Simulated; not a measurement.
# NaF6P, a composed functional: a self-consistent calculation at fixed positions

Program: an electronic-structure code (development build), plane waves with its own PAW datasets. The cell is strained, with displaced atoms. It was generated, and needn't be a real material.

## Input

Lengths are in Å, energies in eV and positions fractional. Keys for the starting density, mixing and convergence are left out.

```yaml
crystal:
  lattice:
    - [0.006437, 3.732185, 3.677111]
    - [3.735476, -0.009513, 3.69306]
    - [3.749718, 3.762376, -0.023755]
  atoms:
    - { symbol: Na, position: [0.491855, 0.502241, 0.50517] }
    - { symbol: F, position: [0.806066, 0.20201, 0.208839] }
    - { symbol: F, position: [0.190974, 0.801052, 0.208769] }
    - { symbol: F, position: [0.193395, 0.7972, 0.805232] }
    - { symbol: F, position: [0.797917, 0.206314, 0.790179] }
    - { symbol: F, position: [0.198074, 0.19773, 0.805842] }
    - { symbol: F, position: [0.798669, 0.806814, 0.199801] }
    - { symbol: P, position: [0.990631, 0.996075, 0.00383] }
kpoints:
  mp_grid: { grid: [3, 3, 3], shift: [0, 0, 0] }
magnetization:
  spin_polarized: false
scf:
  occupations: { method: fermi_dirac, width: 0.0213 }
hamiltonian:
  pseudopotentials: { kind: paw }
  xc:
    exchange: pbe
    correlation: pbe
    exx: { coeff: 0.451, omega: 0.167 }
basis:
  ecutwfc: 420
```

## Result

The hybrid ran on the mesh above. Its free energy and density were then corrected to a 4×4×4 mesh, by adding the change that a PBE run showed between the two meshes.

- Free energy: -7095.9269 eV per cell, -886.9909 eV per atom (its zero depends on the PAW datasets)
- Valence electrons: 56
- k-points at the start of the run: 14
- Spin: not polarised

Electrons near each atom are the smooth valence density's integral over a sphere (radii in Å: Na 1.40, F 0.96, P 1.39). The spheres may overlap, only waves up to 11 Å⁻¹ are summed, and the values aren't ionic charges.

| Atom | Electrons |
|---|---|
| Na 1 | 8.41 |
| F 2 | 6.99 |
| F 3 | 7.02 |
| F 4 | 7.03 |
| F 5 | 6.99 |
| F 6 | 7.02 |
| F 7 | 7.10 |
| P 8 | 15.43 |

Long-wave Fourier components of the smooth valence density, as its integral over the cell times exp(-iG·r), in electrons:

| h k l | d, Å | Re | Im |
|---|---|---|---|
| 0 0 1 | 4.332 | 6.12 | -0.04 |
| 0 1 0 | 4.311 | 6.67 | -0.01 |
| 1 1 1 | 4.296 | 5.79 | -0.12 |
| 1 0 0 | 4.286 | 7.45 | -0.08 |
| 1 0 1 | 3.752 | 23.4 | -0.79 |
| 0 1 1 | 3.739 | 23.4 | -0.54 |
| 1 1 0 | 3.697 | 23.8 | 0.67 |
| 1 1 2 | 2.656 | 0.13 | 0.03 |
| 0 1 -1 | 2.647 | 0.86 | 0.87 |
| 1 -1 0 | 2.641 | 1.18 | 0.21 |
| 1 0 -1 | 2.632 | 1.25 | 0.34 |
| 1 2 1 | 2.626 | 0.78 | 0.58 |
| 2 1 1 | 2.619 | 1.01 | -0.23 |
| 1 0 2 | 2.269 | -6.63 | -0.48 |

This state isn't known to be the ground state.
